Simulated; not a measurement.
# Zr2Au4, a composed functional: a self-consistent calculation at fixed positions

Program: an electronic-structure code (development build), plane waves with its own PAW datasets. The cell is a known structure type with other elements put in, at an estimated volume. It was generated, and needn't be a real material.

## Input

Lengths are in Å, energies in eV and positions fractional. Keys for the starting density, mixing and convergence are left out.

```yaml
crystal:
  lattice:
    - [0.0, 3.750884, 3.750884]
    - [3.750884, 0.0, 3.750884]
    - [3.750884, 3.750884, 0.0]
  atoms:
    - { symbol: Zr, position: [0.0, 0.0, 0.0] }
    - { symbol: Zr, position: [0.25, 0.25, 0.25] }
    - { symbol: Au, position: [0.625, 0.625, 0.625] }
    - { symbol: Au, position: [0.125, 0.625, 0.625] }
    - { symbol: Au, position: [0.625, 0.625, 0.125] }
    - { symbol: Au, position: [0.625, 0.125, 0.625] }
kpoints:
  mp_grid: { grid: [4, 4, 4], shift: [0.0, 0.0, 0.0] }
magnetization:
  spin_polarized: false
scf:
  occupations: { method: methfessel_paxton, width: 0.056 }
  lower_state_search: "off"
hamiltonian:
  pseudopotentials: { kind: paw }
  xc: { exchange: rpbe, correlation: lda }
basis:
  ecutwfc: 420
```

## Result

- Free energy: -61494.0605 eV per cell, -10249.0101 eV per atom (its zero depends on the PAW datasets)
- Energy extrapolated to zero smearing: -61494.0595 eV per cell
- Valence electrons: 100
- k-points at the start of the run: 8
- Spin: not polarised

Electrons near each atom are the smooth valence density's integral over a sphere (radii in Å: Zr 1.40, Au 1.40). The spheres may overlap, only waves up to 11 Å⁻¹ are summed, and the values aren't ionic charges.

| Atom | Electrons |
|---|---|
| Zr 1 | 10.03 |
| Zr 2 | 10.03 |
| Au 3 | 18.24 |
| Au 4 | 18.24 |
| Au 5 | 18.24 |
| Au 6 | 18.24 |

Long-wave Fourier components of the smooth valence density, as its integral over the cell times exp(-iG·r), in electrons:

| h k l | d, Å | Re | Im |
|---|---|---|---|
| 0 0 1 | 4.331 | -12.8 | 12.8 |
| 0 1 0 | 4.331 | -12.8 | 12.8 |
| 1 0 0 | 4.331 | -12.8 | 12.8 |
| 1 1 1 | 4.331 | -12.8 | -12.8 |
| 0 1 -1 | 2.652 | 10.1 | 0.00 |
| 1 0 -1 | 2.652 | 10.1 | 0.00 |
| 1 1 2 | 2.652 | 10.1 | 0.00 |
| 1 2 1 | 2.652 | 10.1 | 0.00 |
| 1 -1 0 | 2.652 | 10.1 | 0.00 |
| 2 1 1 | 2.652 | 10.1 | 0.00 |
| 0 1 2 | 2.262 | 16.1 | 16.1 |
| 0 2 1 | 2.262 | 16.1 | 16.1 |
| 1 0 2 | 2.262 | 16.1 | 16.1 |
| 1 1 -1 | 2.262 | 16.1 | -16.1 |

This state isn't known to be the ground state.
